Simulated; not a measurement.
# ScRu2Si2, a composed functional: a self-consistent calculation at fixed positions

Program: an electronic-structure code (development build), plane waves with its own PAW datasets. The cell is a known structure type with other elements put in, then strained and with its atoms displaced. It was generated, and needn't be a real material.

## Input

Lengths are in Å, energies in eV and positions fractional. Keys for the starting density, mixing and convergence are left out.

```yaml
crystal:
  lattice:
    - [-0.043766, 3.659006, -0.033518]
    - [3.776738, -0.043766, 0.053732]
    - [1.797876, 1.850419, -4.70919]
  atoms:
    - { symbol: Sc, position: [0.002212, 0.99673, 0.014978] }
    - { symbol: Ru, position: [0.71365, 0.273418, 0.498885] }
    - { symbol: Ru, position: [0.297741, 0.733663, 0.502898] }
    - { symbol: Si, position: [0.366389, 0.374313, 0.209911] }
    - { symbol: Si, position: [0.577297, 0.577947, 0.758804] }
kpoints:
  mp_grid: { grid: [3, 3, 2], shift: [0, 0, 0] }
magnetization:
  spin_polarized: false
scf:
  occupations: { method: fermi_dirac }
hamiltonian:
  pseudopotentials: { kind: paw }
  xc: { exchange: pbe, correlation: pbe, exx: { coeff: 0.24 } }
basis:
  ecutwfc: 420
```

## Result

The hybrid ran on the mesh above. Its free energy and density were then corrected to a 5×5×4 mesh, by adding the change that a PBE run showed between the two meshes.

- Free energy: -15168.5869 eV per cell, -3033.7174 eV per atom (its zero depends on the PAW datasets)
- Valence electrons: 51
- k-points at the start of the run: 10
- Spin: not polarised

Electrons near each atom are the smooth valence density's integral over a sphere (radii in Å: Sc 1.40, Ru 1.40, Si 1.40). The spheres may overlap, only waves up to 11 Å⁻¹ are summed, and the values aren't ionic charges.

| Atom | Electrons |
|---|---|
| Sc 1 | 9.72 |
| Ru 2 | 16.24 |
| Ru 3 | 16.25 |
| Si 4 | 4.61 |
| Si 5 | 5.73 |

Long-wave Fourier components of the smooth valence density, as its integral over the cell times exp(-iG·r), in electrons:

| h k l | d, Å | Re | Im |
|---|---|---|---|
| 0 0 1 | 4.717 | -16.7 | -0.56 |
| 0 1 0 | 3.540 | 1.73 | -0.19 |
| 0 1 1 | 3.471 | 7.33 | -1.19 |
| 1 0 1 | 3.431 | 10.8 | -1.66 |
| 1 0 0 | 3.390 | -1.08 | -0.33 |
| 1 -1 0 | 2.658 | -8.73 | 0.08 |
| 1 1 1 | 2.597 | -9.88 | 1.26 |
| 0 1 -1 | 2.451 | 7.83 | 0.56 |
| 1 0 2 | 2.406 | 1.10 | -0.57 |
| 0 1 2 | 2.383 | 3.93 | -0.57 |
| 1 0 -1 | 2.364 | 9.08 | 0.33 |
| 0 0 2 | 2.359 | 18.7 | -1.30 |
| 1 -1 1 | 2.349 | 18.5 | -0.89 |
| 1 -1 -1 | 2.284 | 18.0 | 0.16 |

This state isn't known to be the ground state.
